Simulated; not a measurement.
# Ag2P2Eu2H4Al4Sr2, PBE: a self-consistent calculation at fixed positions

Program: an electronic-structure code (development build), plane waves with its own PAW datasets. The cell is a stack of two films. It was generated, and needn't be a real material.

## Input

Lengths are in Å, energies in eV and positions fractional. Keys for the starting density, mixing and convergence are left out.

```yaml
crystal:
  lattice:
    - [7.962566, -0.142061, -0.044481]
    - [-0.081477, 4.762633, -0.072971]
    - [-0.048754, -0.139453, 8.363384]
  atoms:
    - { symbol: Ag, position: [0.795767, 0.528679, 0.355272] }
    - { symbol: Ag, position: [0.290156, 0.531035, 0.063864] }
    - { symbol: P, position: [0.309866, 0.498831, 0.346654] }
    - { symbol: P, position: [0.784035, 0.526645, 0.072371] }
    - { symbol: Eu, position: [0.064073, 0.049129, 0.212157] }
    - { symbol: Eu, position: [0.552779, 0.045364, 0.219597] }
    - { symbol: H, position: [0.888683, 0.985995, 0.602489] }
    - { symbol: H, position: [0.364619, 0.990726, 0.848556] }
    - { symbol: H, position: [0.208905, 0.752267, 0.60581] }
    - { symbol: H, position: [0.685126, 0.778476, 0.869808] }
    - { symbol: Al, position: [0.870224, 0.314243, 0.615137] }
    - { symbol: Al, position: [0.364634, 0.310374, 0.834401] }
    - { symbol: Al, position: [0.203335, 0.387236, 0.59244] }
    - { symbol: Al, position: [0.707206, 0.436549, 0.86749] }
    - { symbol: Sr, position: [0.545838, 0.852623, 0.581834] }
    - { symbol: Sr, position: [0.039931, 0.880386, 0.847619] }
kpoints:
  mp_grid: { grid: [3, 4, 2], shift: [0.0, 0.0, 0.0] }
magnetization:
  spin_polarized: false
scf:
  occupations: { method: fermi_dirac }
  lower_state_search: "off"
hamiltonian:
  pseudopotentials: { kind: paw }
  xc: pbe
basis:
  ecutwfc: 420
```

## Result

- Free energy: -43513.4472 eV per cell, -2719.5904 eV per atom (its zero depends on the PAW datasets)
- Energy extrapolated to zero smearing: -43512.5103 eV per cell
- Valence electrons: 118
- k-points at the start of the run: 14
- Spin: not polarised

Electrons near each atom are the smooth valence density's integral over a sphere (radii in Å: Ag 1.40, P 1.39, Eu 1.40, H 0.66, Al 1.40, Sr 1.40). The spheres may overlap, only waves up to 11 Å⁻¹ are summed, and the values aren't ionic charges.

| Atom | Electrons |
|---|---|
| Ag 1 | 18.20 |
| Ag 2 | 18.30 |
| P 3 | 4.60 |
| P 4 | 4.89 |
| Eu 5 | 14.71 |
| Eu 6 | 14.71 |
| H 7 | 0.70 |
| H 8 | 0.71 |
| H 9 | 0.66 |
| H 10 | 0.67 |
| Al 11 | 2.35 |
| Al 12 | 2.59 |
| Al 13 | 2.31 |
| Al 14 | 2.90 |
| Sr 15 | 8.05 |
| Sr 16 | 8.08 |

Long-wave Fourier components of the smooth valence density, as its integral over the cell times exp(-iG·r), in electrons:

| h k l | d, Å | Re | Im |
|---|---|---|---|
| 0 0 1 | 8.360 | 9.60 | -35.8 |
| 1 0 0 | 7.958 | -0.29 | -0.87 |
| 1 0 -1 | 5.800 | -2.71 | -22.7 |
| 1 0 1 | 5.729 | 6.95 | -20.4 |
| 0 1 0 | 4.758 | -6.29 | 6.35 |
| 0 1 -1 | 4.194 | 6.93 | -4.92 |
| 0 0 2 | 4.180 | -13.5 | -5.37 |
| 1 -1 0 | 4.149 | 1.73 | -0.15 |
| 0 1 1 | 4.079 | -9.17 | 2.11 |
| 1 1 0 | 4.022 | -0.82 | -1.87 |
| 2 0 0 | 3.979 | -5.96 | -1.81 |
| 1 -1 1 | 3.749 | 2.41 | 10.4 |
| 1 0 -2 | 3.719 | 12.1 | -19.3 |
| 1 -1 -1 | 3.685 | 9.76 | 6.32 |

This state isn't known to be the ground state.
